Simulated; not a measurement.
# SrSe, PBE: a self-consistent calculation at fixed positions

Program: an electronic-structure code (development build), plane waves with its own PAW datasets. The cell is strained, with displaced atoms. It was generated, and needn't be a real material.

## Input

Lengths are in Å, energies in eV and positions fractional. Keys for the starting density, mixing and convergence are left out.

```yaml
crystal:
  lattice:
    - [-0.006505, 3.218659, 3.229373]
    - [3.11269, 0.067483, 3.155385]
    - [3.084527, 3.116509, 0.095646]
  atoms:
    - { symbol: Sr, position: [0.989714, 0.009909, 0.05132] }
    - { symbol: Se, position: [0.50415, 0.437923, 0.566554] }
kpoints:
  mp_grid: { grid: [5, 5, 5], shift: [0.5, 0.0, 0.0] }
magnetization:
  spin_polarized: false
scf:
  occupations: { method: cold, width: 0.0229 }
  lower_state_search: "off"
hamiltonian:
  pseudopotentials: { kind: paw }
  xc: pbe
basis:
  ecutwfc: 420
```

## Result

- Free energy: -9017.3283 eV per cell, -4508.6642 eV per atom (its zero depends on the PAW datasets)
- Energy extrapolated to zero smearing: -9017.3283 eV per cell
- Valence electrons: 26
- k-points at the start of the run: 63
- Spin: not polarised

Electrons near each atom are the smooth valence density's integral over a sphere (radii in Å: Sr 1.40, Se 1.40). The spheres may overlap, only waves up to 11 Å⁻¹ are summed, and the values aren't ionic charges.

| Atom | Electrons |
|---|---|
| Sr 1 | 8.04 |
| Se 2 | 15.12 |

Long-wave Fourier components of the smooth valence density, as the integral over the cell of the density times exp(-iG·r), in electrons:

| h k l | d, Å | Re | Im |
|---|---|---|---|
| 1 0 0 | 3.679 | -6.67 | 0.69 |
| 1 1 1 | 3.669 | -6.93 | -1.13 |
| 0 1 0 | 3.566 | -5.69 | -4.99 |
| 0 0 1 | 3.523 | -5.82 | 3.16 |
| 1 1 0 | 3.141 | 15.4 | 4.05 |
| 1 0 1 | 3.130 | 14.9 | -6.09 |
| 0 1 1 | 3.102 | 15.7 | -2.10 |
| 2 1 1 | 2.280 | 11.7 | -1.48 |
| 1 -1 0 | 2.216 | 10.7 | -3.09 |
| 1 2 1 | 2.215 | 10.8 | 1.73 |
| 1 0 -1 | 2.199 | 10.5 | 4.31 |
| 1 1 2 | 2.191 | 9.80 | -5.54 |
| 0 1 -1 | 2.160 | 8.43 | 6.74 |
| 2 2 1 | 1.922 | -5.03 | -2.92 |

This state isn't known to be the ground state.
